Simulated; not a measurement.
# Co2N4C, r2SCAN +U: a self-consistent calculation at fixed positions

Program: an electronic-structure code (development build), plane waves with its own PAW datasets. The cell is a crystal's, with a point defect. It was generated, and needn't be a real material.

## Input

Lengths are in Å, energies in eV and positions fractional. Keys for the starting density, mixing and convergence are left out.

```yaml
crystal:
  lattice:
    - [1.680582, 2.809053, 0.030654]
    - [-1.615277, 2.771349, -0.003792]
    - [0.099063, 0.044601, 9.236705]
  atoms:
    - { symbol: Co, position: [0.977048, 0.010001, 0.497879] }
    - { symbol: Co, position: [0.037074, 0.992589, 0.014799] }
    - { symbol: "N", position: [0.685588, 0.656863, 0.374813] }
    - { symbol: "N", position: [0.321584, 0.346211, 0.881106] }
    - { symbol: "N", position: [0.627852, 0.679403, 0.127451] }
    - { symbol: "N", position: [0.310866, 0.32125, 0.621434] }
    - { symbol: C, position: [0.317724, 0.35276, 0.761378] }
kpoints:
  mp_grid: { grid: [6, 6, 2], shift: [0.5, 0.0, 0.0] }
magnetization:
  spin_polarized: false
scf:
  occupations: { method: gaussian, width: 0.0184 }
  lower_state_search: "off"
hamiltonian:
  pseudopotentials: { kind: paw }
  xc: r2scan
  hubbard:
    projectors: all-electron-ortho-atomic
    sites: [{ species: Co, l: d, u: 6.45, j: 0.48 }]
basis:
  ecutwfc: 500
```

## Result

- Free energy: -12039.2430 eV per cell, -1719.8919 eV per atom (its zero depends on the PAW datasets)
- Energy extrapolated to zero smearing: -12039.2430 eV per cell
- Valence electrons: 58
- k-points at the start of the run: 36
- Spin: not polarised

Electrons near each atom are the smooth valence density's integral over a sphere (radii in Å: Co 1.39, N 1.02, C 1.06). The spheres may overlap, only waves up to 11 Å⁻¹ are summed, and the values aren't ionic charges.

| Atom | Electrons |
|---|---|
| Co 1 | 16.29 |
| Co 2 | 16.35 |
| N 3 | 4.37 |
| N 4 | 5.62 |
| N 5 | 4.41 |
| N 6 | 5.22 |
| C 7 | 5.46 |

Eigenvalues of the Hubbard occupation matrices (for one spin):

- Co 1 3d: 0.35 0.36 0.99 0.99 0.99
- Co 2 3d: 0.35 0.39 0.99 0.99 0.99

Long-wave Fourier components of the smooth valence density, as its integral over the cell times exp(-iG·r), in electrons:

| h k l | d, Å | Re | Im |
|---|---|---|---|
| 0 0 1 | 9.235 | 0.16 | 1.59 |
| 0 0 2 | 4.617 | 26.3 | -1.94 |
| 0 0 3 | 3.078 | -0.90 | -5.50 |
| 1 0 0 | 2.866 | 17.0 | -3.87 |
| 0 1 0 | 2.809 | 16.6 | -2.08 |
| 1 1 0 | 2.790 | 16.3 | 0.30 |
| 1 0 1 | 2.755 | 7.93 | -6.51 |
| 1 0 -1 | 2.720 | -9.92 | -3.50 |
| 0 1 -1 | 2.697 | -9.02 | 3.95 |
| 0 1 1 | 2.677 | 8.55 | -1.06 |
| 1 1 1 | 2.677 | -8.37 | -5.64 |
| 1 1 -1 | 2.664 | 9.29 | -0.05 |
| 1 0 2 | 2.461 | 21.4 | -0.93 |
| 0 1 -2 | 2.414 | 22.2 | 3.47 |

This state isn't known to be the ground state.
